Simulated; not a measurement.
# Bi8Ru4, PBE: a self-consistent calculation at fixed positions

Program: an electronic-structure code (development build), plane waves with its own PAW datasets. The cell is a known structure type with other elements put in, then strained and with its atoms displaced. It was generated, and needn't be a real material.

## Input

Lengths are in Å, energies in eV and positions fractional. Keys for the starting density, mixing and convergence are left out.

```yaml
crystal:
  lattice:
    - [6.487936, -0.065642, 0.175511]
    - [-1.906443, 7.047862, 0.020802]
    - [-1.073096, -2.249468, 6.591898]
  atoms:
    - { symbol: Bi, position: [0.283904, 0.685052, 0.999334] }
    - { symbol: Bi, position: [0.726905, 0.310478, 0.00279] }
    - { symbol: Bi, position: [0.240789, 0.153442, 0.938753] }
    - { symbol: Bi, position: [0.771824, 0.846867, 0.028997] }
    - { symbol: Bi, position: [0.283366, 0.048798, 0.474749] }
    - { symbol: Bi, position: [0.723313, 0.946518, 0.543669] }
    - { symbol: Bi, position: [0.265352, 0.552053, 0.502381] }
    - { symbol: Bi, position: [0.725912, 0.468626, 0.556965] }
    - { symbol: Ru, position: [0.463519, 0.899366, 0.796182] }
    - { symbol: Ru, position: [0.53069, 0.096833, 0.219651] }
    - { symbol: Ru, position: [0.445767, 0.45234, 0.784738] }
    - { symbol: Ru, position: [0.515122, 0.532872, 0.193131] }
kpoints:
  mp_grid: { grid: [3, 3, 3], shift: [0.0, 0.0, 0.5] }
magnetization:
  spin_polarized: false
scf:
  occupations: { method: fermi_dirac }
  lower_state_search: "off"
hamiltonian:
  pseudopotentials: { kind: paw }
  xc: pbe
basis:
  ecutwfc: 420
```

## Result

- Free energy: -122682.8437 eV per cell, -10223.5703 eV per atom (its zero depends on the PAW datasets)
- Energy extrapolated to zero smearing: -122682.6920 eV per cell
- Valence electrons: 184
- k-points at the start of the run: 14
- Spin: not polarised

Electrons near each atom are the smooth valence density's integral over a sphere (radii in Å: Bi 1.40, Ru 1.40). The spheres may overlap, only waves up to 11 Å⁻¹ are summed, and the values aren't ionic charges.

| Atom | Electrons |
|---|---|
| Bi 1 | 13.18 |
| Bi 2 | 13.01 |
| Bi 3 | 12.99 |
| Bi 4 | 12.91 |
| Bi 5 | 12.89 |
| Bi 6 | 12.85 |
| Bi 7 | 12.98 |
| Bi 8 | 12.90 |
| Ru 9 | 15.51 |
| Ru 10 | 15.26 |
| Ru 11 | 15.52 |
| Ru 12 | 15.24 |

Long-wave Fourier components of the smooth valence density, as its integral over the cell times exp(-iG·r), in electrons:

| h k l | d, Å | Re | Im |
|---|---|---|---|
| 0 1 0 | 6.675 | -0.02 | 0.81 |
| 0 0 1 | 6.641 | 15.2 | 8.69 |
| 1 0 0 | 6.108 | -64.6 | -3.82 |
| 0 1 -1 | 5.681 | 6.40 | 1.79 |
| 1 -1 0 | 5.449 | 2.81 | 1.67 |
| 1 0 -1 | 5.058 | -17.3 | 1.02 |
| 1 -1 1 | 4.359 | -5.36 | 4.18 |
| 0 1 1 | 4.108 | -2.56 | -2.42 |
| 1 0 1 | 4.087 | 0.35 | 0.48 |
| 1 -1 -1 | 4.079 | 8.29 | -1.21 |
| 1 1 -1 | 3.985 | -0.21 | 1.38 |
| 1 1 0 | 3.928 | 6.93 | 3.09 |
| 0 2 -1 | 3.446 | -12.0 | 0.78 |
| 0 1 -2 | 3.433 | -2.12 | -5.57 |

This state isn't known to be the ground state.
